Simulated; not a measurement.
# Cr4F12, PBE +U: a self-consistent calculation at fixed positions

Program: an electronic-structure code (development build), plane waves with its own PAW datasets. The cell matches entry 2102658 of the Crystallography Open Database, at 1.010 times its volume per atom.

## Input

Lengths are in Å, energies in eV and positions fractional. Keys for the starting density, mixing and convergence are left out.

```yaml
crystal:
  lattice:
    - [0.0, 2.68717013, 8.81187014]
    - [-2.32716283, -1.3435951, 8.81187014]
    - [2.32716283, -1.3435951, 8.81187014]
  atoms:
    - { symbol: Cr, position: [0.0, 0.0, 0.0] }
    - { symbol: Cr, position: [0.5, 0.5, 0.5] }
    - { symbol: Cr, position: [0.25, 0.25, 0.25] }
    - { symbol: Cr, position: [0.75, 0.75, 0.75] }
    - { symbol: F, position: [0.125, 0.465, 0.785] }
    - { symbol: F, position: [0.625, 0.965, 0.285] }
    - { symbol: F, position: [0.285, 0.625, 0.965] }
    - { symbol: F, position: [0.785, 0.125, 0.465] }
    - { symbol: F, position: [0.465, 0.785, 0.125] }
    - { symbol: F, position: [0.965, 0.285, 0.625] }
    - { symbol: F, position: [0.375, 0.035, 0.715] }
    - { symbol: F, position: [0.875, 0.535, 0.215] }
    - { symbol: F, position: [0.215, 0.875, 0.535] }
    - { symbol: F, position: [0.715, 0.375, 0.035] }
    - { symbol: F, position: [0.035, 0.715, 0.375] }
    - { symbol: F, position: [0.535, 0.215, 0.875] }
kpoints:
  mp_grid: { grid: [5, 5, 5], shift: [0.0, 0.0, 0.0] }
magnetization:
  spin_polarized: true
scf:
  occupations: { method: gaussian, width: 0.1499 }
hamiltonian:
  pseudopotentials: { kind: paw }
  xc: pbe
  hubbard:
    projectors: all-electron-ortho-atomic
    sites: [{ species: Cr, l: d, u_eff: 2.63 }]
basis:
  ecutwfc: 420
```

## Result

- Free energy: -23213.9955 eV per cell, -1450.8747 eV per atom (its zero depends on the PAW datasets)
- Energy extrapolated to zero smearing: -23213.9955 eV per cell
- Valence electrons: 140
- k-points at the start of the run: 19
- Spin: collinear
- Total spin moment of the cell: about 12.0 μB

Electrons near each atom are the smooth valence density's integral over a sphere (radii in Å: Cr 1.40, F 0.96). The spheres may overlap, only waves up to 11 Å⁻¹ are summed, and the values aren't ionic charges. The spin moments are the program's own, from other spheres that don't overlap.

| Atom | Electrons | Spin moment, μB |
|---|---|---|
| Cr 1 | 14.45 | 2.38 |
| Cr 2 | 14.45 | 2.38 |
| Cr 3 | 14.45 | 2.38 |
| Cr 4 | 14.45 | 2.38 |
| F 5 | 6.78 | 0.02 |
| F 6 | 6.78 | 0.02 |
| F 7 | 6.78 | 0.02 |
| F 8 | 6.78 | 0.02 |
| F 9 | 6.78 | 0.02 |
| F 10 | 6.78 | 0.02 |
| F 11 | 6.78 | 0.02 |
| F 12 | 6.78 | 0.02 |
| F 13 | 6.78 | 0.02 |
| F 14 | 6.78 | 0.02 |
| F 15 | 6.78 | 0.02 |
| F 16 | 6.78 | 0.02 |

Long-wave Fourier components of the smooth valence density, as its integral over the cell times exp(-iG·r), in electrons:

| h k l | d, Å | Re | Im |
|---|---|---|---|
| 1 1 2 | 3.441 | 41.2 | 0.00 |
| 1 2 1 | 3.441 | 41.2 | 0.00 |
| 2 1 1 | 3.441 | 41.2 | 0.00 |
| 3 3 2 | 2.555 | 31.5 | 0.00 |
| 2 3 3 | 2.555 | 31.5 | 0.00 |
| 3 2 3 | 2.555 | 31.5 | 0.00 |
| 1 0 -1 | 2.327 | 3.07 | 0.00 |
| 1 -1 0 | 2.327 | 3.07 | 0.00 |
| 0 1 -1 | 2.327 | 3.07 | 0.00 |
| 4 4 4 | 2.203 | -23.6 | 0.00 |
| 1 2 3 | 2.058 | -42.7 | 0.00 |
| 1 3 2 | 2.058 | 42.7 | 0.00 |
| 2 3 1 | 2.058 | -42.7 | 0.00 |
| 3 2 1 | 2.058 | 42.7 | 0.00 |

This state isn't known to be the ground state.
